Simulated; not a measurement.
# DyAs, PBE with spin-orbit coupling: a self-consistent calculation at fixed positions

Program: an electronic-structure code (development build), plane waves with its own PAW datasets. The cell matches entry 9008623 of the Crystallography Open Database, at 1.035 times its volume per atom.

## Input

Lengths are in Å, energies in eV and positions fractional. Keys for the starting density, mixing and convergence are left out.

```yaml
crystal:
  lattice:
    - [0.0, 2.923104, 2.923104]
    - [2.923104, 0.0, 2.923104]
    - [2.923104, 2.923104, 0.0]
  atoms:
    - { symbol: Dy, position: [0.0, 0.0, 0.0], spin: 5, spin_axis: [0.70711, 0.70711, 0.0] }
    - { symbol: As, position: [0.5, 0.5, 0.5] }
kpoints:
  mp_grid: { grid: [5, 5, 5], shift: [0.0, 0.0, 0.0] }
magnetization:
  noncollinear: true
  spin_orbit: true
scf:
  occupations: { method: fermi_dirac }
hamiltonian:
  pseudopotentials: { kind: paw_fr }
  xc: pbe
basis:
  ecutwfc: 420
```

## Result

- Free energy: -15476.5825 eV per cell, -7738.2912 eV per atom (its zero depends on the PAW datasets)
- Energy extrapolated to zero smearing: -15476.4998 eV per cell
- Valence electrons: 35
- k-points at the start of the run: 27
- Spin: spinor wavefunctions
- Total spin moment of the cell: about (3.3, 3.3, 0.0) μB

Electrons near each atom are the smooth valence density's integral over a sphere (radii in Å: Dy 1.40, As 1.40). The spheres may overlap, only waves up to 11 Å⁻¹ are summed, and the values aren't ionic charges. The spin moments are the program's own, under a smooth weight round each atom that overlaps its neighbours', so an atom can show some of a neighbour's spin and they needn't add up to the total.

| Atom | Electrons | Spin moment (x, y, z), μB |
|---|---|---|
| Dy 1 | 17.77 | 3.18, 3.18, 0.00 |
| As 2 | 14.24 | 0.00, 0.00, 0.00 |

Long-wave Fourier components of the smooth valence density, as its integral over the cell times exp(-iG·r), in electrons:

| h k l | d, Å | Re | Im |
|---|---|---|---|
| 1 1 1 | 3.375 | 2.65 | 0.00 |
| 0 1 0 | 3.375 | 2.66 | 0.00 |
| 1 0 0 | 3.375 | 2.66 | 0.00 |
| 0 0 1 | 3.375 | 2.65 | 0.00 |
| 0 1 1 | 2.923 | 22.2 | 0.00 |
| 1 0 1 | 2.923 | 22.2 | 0.00 |
| 1 1 0 | 2.923 | 22.2 | 0.00 |
| 1 1 2 | 2.067 | 16.3 | 0.00 |
| 1 2 1 | 2.067 | 16.3 | 0.00 |
| 1 -1 0 | 2.067 | 16.3 | 0.00 |
| 2 1 1 | 2.067 | 16.3 | 0.00 |
| 0 1 -1 | 2.067 | 16.3 | 0.00 |
| 1 0 -1 | 2.067 | 16.3 | 0.00 |
| 1 2 0 | 1.763 | 1.07 | 0.00 |

This state isn't known to be the ground state. An open f shell has many self-consistent states, and a run often ends in a higher one.
